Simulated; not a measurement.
# KYbSe2, PBE: a self-consistent calculation at fixed positions

Program: an electronic-structure code (development build), plane waves with its own PAW datasets. The cell matches entry 8100307 of the Crystallography Open Database, at 0.999 times its volume per atom.

## Input

Lengths are in Å, energies in eV and positions fractional. Keys for the starting density, mixing and convergence are left out.

```yaml
crystal:
  lattice:
    - [2.054883, 3.559161, 0.0]
    - [-2.054883, 3.559161, 0.0]
    - [-2.054883, 1.186384, 7.563399]
  atoms:
    - { symbol: K, position: [0.5, 0.0, 0.5] }
    - { symbol: Yb, position: [0.0, 0.0, 0.0] }
    - { symbol: Se, position: [0.2653, 0.4694, 0.7959] }
    - { symbol: Se, position: [0.7347, 0.5306, 0.2041] }
kpoints:
  mp_grid: { grid: [5, 5, 3], shift: [0.0, 0.5, 0.0] }
magnetization:
  spin_polarized: false
scf:
  occupations: { method: fermi_dirac }
  lower_state_search: "off"
hamiltonian:
  pseudopotentials: { kind: paw }
  xc: pbe
basis:
  ecutwfc: 420
```

## Result

- Free energy: -26276.9996 eV per cell, -6569.2499 eV per atom (its zero depends on the PAW datasets)
- Energy extrapolated to zero smearing: -26276.9010 eV per cell
- Valence electrons: 65
- k-points at the start of the run: 24
- Spin: not polarised

Electrons near each atom are the smooth valence density's integral over a sphere (radii in Å: K 1.40, Yb 1.40, Se 1.40). The spheres may overlap, only waves up to 11 Å⁻¹ are summed, and the values aren't ionic charges.

| Atom | Electrons |
|---|---|
| K 1 | 7.87 |
| Yb 2 | 21.97 |
| Se 3 | 15.09 |
| Se 4 | 15.09 |

Long-wave Fourier components of the smooth valence density, as its integral over the cell times exp(-iG·r), in electrons:

| h k l | d, Å | Re | Im |
|---|---|---|---|
| 0 0 1 | 7.563 | 22.8 | 0.00 |
| 0 0 2 | 3.782 | 3.46 | 0.00 |
| 0 1 1 | 3.516 | 9.72 | 0.00 |
| 1 0 0 | 3.516 | 9.72 | 0.00 |
| 1 1 0 | 3.516 | 9.72 | 0.00 |
| 0 1 0 | 3.396 | -0.06 | 0.00 |
| 1 0 -1 | 3.396 | -0.06 | 0.00 |
| 1 1 1 | 3.396 | -0.06 | 0.00 |
| 0 1 2 | 3.015 | 41.8 | 0.00 |
| 1 0 1 | 3.015 | 41.8 | 0.00 |
| 1 1 -1 | 3.015 | 41.8 | 0.00 |
| 0 1 -1 | 2.801 | 1.33 | 0.00 |
| 1 0 -2 | 2.801 | 1.33 | 0.00 |
| 1 1 2 | 2.801 | 1.33 | 0.00 |

This state isn't known to be the ground state.
